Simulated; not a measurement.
# Sc2S2F2, PBE: a self-consistent calculation at fixed positions

Program: an electronic-structure code (development build), plane waves with its own PAW datasets. The cell is a known structure type with other elements put in, at an estimated volume. It was generated, and needn't be a real material.

## Input

Lengths are in Å, energies in eV and positions fractional. Keys for the starting density, mixing and convergence are left out.

```yaml
crystal:
  lattice:
    - [2.737076, 2.787499, 0.0]
    - [2.737076, -2.787499, 0.0]
    - [1.583542, 0.0, -6.440711]
  atoms:
    - { symbol: Sc, position: [0.30035, 0.30035, 0.78892] }
    - { symbol: Sc, position: [0.69965, 0.69965, 0.21108] }
    - { symbol: S, position: [0.86221, 0.86221, 0.61727] }
    - { symbol: S, position: [0.13779, 0.13779, 0.38273] }
    - { symbol: F, position: [0.2581, 0.7419, 0.0] }
    - { symbol: F, position: [0.7419, 0.2581, 0.0] }
kpoints:
  mp_grid: { grid: [5, 5, 3], shift: [0.0, 0.0, 0.0] }
magnetization:
  spin_polarized: false
scf:
  occupations: { method: fermi_dirac }
  lower_state_search: "off"
hamiltonian:
  pseudopotentials: { kind: paw }
  xc: pbe
basis:
  ecutwfc: 420
```

## Result

- Free energy: -7698.1091 eV per cell, -1283.0182 eV per atom (its zero depends on the PAW datasets)
- Energy extrapolated to zero smearing: -7697.9936 eV per cell
- Valence electrons: 48
- k-points at the start of the run: 24
- Spin: not polarised

Electrons near each atom are the smooth valence density's integral over a sphere (radii in Å: Sc 1.40, S 1.32, F 0.96). The spheres may overlap, only waves up to 11 Å⁻¹ are summed, and the values aren't ionic charges.

| Atom | Electrons |
|---|---|
| Sc 1 | 9.33 |
| Sc 2 | 9.33 |
| S 3 | 5.70 |
| S 4 | 5.70 |
| F 5 | 6.70 |
| F 6 | 6.70 |

Long-wave Fourier components of the smooth valence density, as its integral over the cell times exp(-iG·r), in electrons:

| h k l | d, Å | Re | Im |
|---|---|---|---|
| 0 0 1 | 6.441 | 10.3 | 0.00 |
| 0 1 0 | 3.847 | -0.60 | 0.00 |
| 1 0 0 | 3.847 | -0.60 | 0.00 |
| 0 1 1 | 3.587 | 4.93 | 0.00 |
| 1 0 1 | 3.587 | 4.93 | 0.00 |
| 0 1 -1 | 3.077 | -13.1 | 0.00 |
| 1 0 -1 | 3.077 | -13.1 | 0.00 |
| 1 -1 0 | 2.788 | 5.87 | 0.00 |
| 0 1 2 | 2.711 | 11.3 | 0.00 |
| 1 0 2 | 2.711 | 11.3 | 0.00 |
| 1 1 1 | 2.694 | -0.83 | 0.00 |
| 1 1 0 | 2.658 | 0.42 | 0.00 |
| 1 -1 1 | 2.558 | -9.97 | 0.00 |
| 1 -1 -1 | 2.558 | -9.97 | 0.00 |

This state isn't known to be the ground state.
